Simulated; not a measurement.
# F6Pt4, r2SCAN: a self-consistent calculation at fixed positions

Program: an electronic-structure code (development build), plane waves with its own PAW datasets. The cell is a known structure type with other elements put in, then strained and with its atoms displaced. It was generated, and needn't be a real material.

## Input

Lengths are in Å, energies in eV and positions fractional. Keys for the starting density, mixing and convergence are left out.

```yaml
crystal:
  lattice:
    - [4.914175, -0.002849, 0.005552]
    - [-0.002849, 4.986613, 0.018986]
    - [0.005552, 0.018986, 4.930868]
  atoms:
    - { symbol: F, position: [0.526487, 0.019318, 0.063357] }
    - { symbol: F, position: [0.58596, 0.028094, 0.504875] }
    - { symbol: F, position: [0.058765, 0.515755, 0.97832] }
    - { symbol: F, position: [0.56285, 0.480525, 0.994667] }
    - { symbol: F, position: [0.035368, 0.511423, 0.443275] }
    - { symbol: F, position: [0.935958, 0.015163, 0.551501] }
    - { symbol: Pt, position: [0.225693, 0.252955, 0.224486] }
    - { symbol: Pt, position: [0.274702, 0.745107, 0.792179] }
    - { symbol: Pt, position: [0.706045, 0.710641, 0.184001] }
    - { symbol: Pt, position: [0.711943, 0.211889, 0.785145] }
kpoints:
  mp_grid: { grid: [4, 4, 4], shift: [0.0, 0.5, 0.5] }
magnetization:
  spin_polarized: false
scf:
  occupations: { method: fermi_dirac, width: 0.0291 }
  lower_state_search: "off"
hamiltonian:
  pseudopotentials: { kind: paw }
  xc: r2scan
basis:
  ecutwfc: 500
```

## Result

- Free energy: -54978.8415 eV per cell, -5497.8841 eV per atom (its zero depends on the PAW datasets)
- Energy extrapolated to zero smearing: -54978.8350 eV per cell
- Valence electrons: 114
- k-points at the start of the run: 32
- Spin: not polarised

Electrons near each atom are the smooth valence density's integral over a sphere (radii in Å: F 0.96, Pt 1.40). The spheres may overlap, only waves up to 11 Å⁻¹ are summed, and the values aren't ionic charges.

| Atom | Electrons |
|---|---|
| F 1 | 7.00 |
| F 2 | 6.93 |
| F 3 | 6.94 |
| F 4 | 7.24 |
| F 5 | 6.77 |
| F 6 | 6.83 |
| Pt 7 | 17.18 |
| Pt 8 | 17.22 |
| Pt 9 | 18.06 |
| Pt 10 | 18.10 |

Long-wave Fourier components of the smooth valence density, as its integral over the cell times exp(-iG·r), in electrons:

| h k l | d, Å | Re | Im |
|---|---|---|---|
| 0 1 0 | 4.987 | -0.89 | -2.11 |
| 0 0 1 | 4.931 | 15.2 | -0.80 |
| 1 0 0 | 4.914 | -6.92 | 4.72 |
| 0 1 1 | 3.520 | -13.7 | 10.1 |
| 1 -1 0 | 3.502 | -12.1 | 9.36 |
| 1 1 0 | 3.498 | -8.94 | 6.12 |
| 0 1 -1 | 3.493 | -10.7 | -2.38 |
| 1 0 1 | 3.485 | -14.3 | -1.73 |
| 1 0 -1 | 3.477 | -10.8 | 0.38 |
| 1 1 1 | 2.862 | -10.2 | 36.3 |
| 1 -1 -1 | 2.860 | 1.43 | 30.0 |
| 1 -1 1 | 2.850 | 0.69 | -39.8 |
| 1 1 -1 | 2.844 | 8.41 | -47.4 |
| 0 2 0 | 2.493 | -5.80 | -12.9 |

This state isn't known to be the ground state.
